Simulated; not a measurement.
# Ba4Ca2Be4, a composed functional: a self-consistent calculation at fixed positions

Program: an electronic-structure code (development build), plane waves with its own PAW datasets. The cell is a known structure type with other elements put in, at an estimated volume, with no exact symmetry. It was generated, and needn't be a real material.

## Input

Lengths are in Å, energies in eV and positions fractional. Keys for the starting density, mixing and convergence are left out.

```yaml
crystal:
  lattice:
    - [4.70268375, -0.03639594, 0.00667761]
    - [-0.03639594, 4.7575534, 0.05383423]
    - [0.01647739, 0.13284463, 11.57721341]
  atoms:
    - { symbol: Ba, position: [0.246557, 0.252819, 0.35684] }
    - { symbol: Ba, position: [0.74586, 0.756328, 0.629115] }
    - { symbol: Ca, position: [0.218347, 0.261277, 0.756702] }
    - { symbol: Ca, position: [0.73869, 0.729714, 0.264363] }
    - { symbol: Be, position: [0.244577, 0.253795, 0.105517] }
    - { symbol: Be, position: [0.748854, 0.720333, 0.914698] }
    - { symbol: Ba, position: [0.756831, 0.251334, 0.005475] }
    - { symbol: Ba, position: [0.267482, 0.734313, 0.001824] }
    - { symbol: Be, position: [0.703518, 0.263255, 0.508944] }
    - { symbol: Be, position: [0.203338, 0.722961, 0.502432] }
kpoints:
  mp_grid: { grid: [4, 4, 2], shift: [0.5, 0.0, 0.5] }
magnetization:
  spin_polarized: false
scf:
  occupations: { method: fermi_dirac }
  lower_state_search: "off"
hamiltonian:
  pseudopotentials: { kind: paw }
  xc: { exchange: { rpbe: 0.55, slater: 0.45 }, correlation: pbe }
basis:
  ecutwfc: 420
```

## Result

- Free energy: -27326.8495 eV per cell, -2732.6849 eV per atom (its zero depends on the PAW datasets)
- Energy extrapolated to zero smearing: -27326.7166 eV per cell
- Valence electrons: 68
- k-points at the start of the run: 16
- Spin: not polarised

Electrons near each atom are the smooth valence density's integral over a sphere (radii in Å: Ba 1.40, Ca 1.40, Be 1.31). The spheres may overlap, only waves up to 11 Å⁻¹ are summed, and the values aren't ionic charges.

| Atom | Electrons |
|---|---|
| Ba 1 | 7.51 |
| Ba 2 | 7.53 |
| Ca 3 | 8.36 |
| Ca 4 | 8.38 |
| Be 5 | 1.87 |
| Be 6 | 1.94 |
| Ba 7 | 7.68 |
| Ba 8 | 7.68 |
| Be 9 | 1.52 |
| Be 10 | 1.53 |

Long-wave Fourier components of the smooth valence density, as its integral over the cell times exp(-iG·r), in electrons:

| h k l | d, Å | Re | Im |
|---|---|---|---|
| 0 0 1 | 11.575 | 5.26 | -0.99 |
| 0 0 2 | 5.787 | 0.46 | 0.94 |
| 0 1 0 | 4.756 | -2.65 | -0.11 |
| 1 0 0 | 4.702 | 0.53 | 0.18 |
| 0 1 1 | 4.435 | 3.48 | -0.73 |
| 0 1 -1 | 4.364 | -4.69 | -1.80 |
| 1 0 1 | 4.361 | 3.95 | 0.42 |
| 1 0 -1 | 4.352 | -4.42 | -2.82 |
| 0 0 3 | 3.858 | 16.9 | 0.47 |
| 0 1 2 | 3.716 | 7.19 | 0.57 |
| 1 0 2 | 3.655 | 5.98 | 1.24 |
| 1 0 -2 | 3.644 | -8.20 | 0.72 |
| 0 1 -2 | 3.634 | -6.04 | 1.64 |
| 1 -1 0 | 3.370 | 12.2 | 2.24 |

This state isn't known to be the ground state.
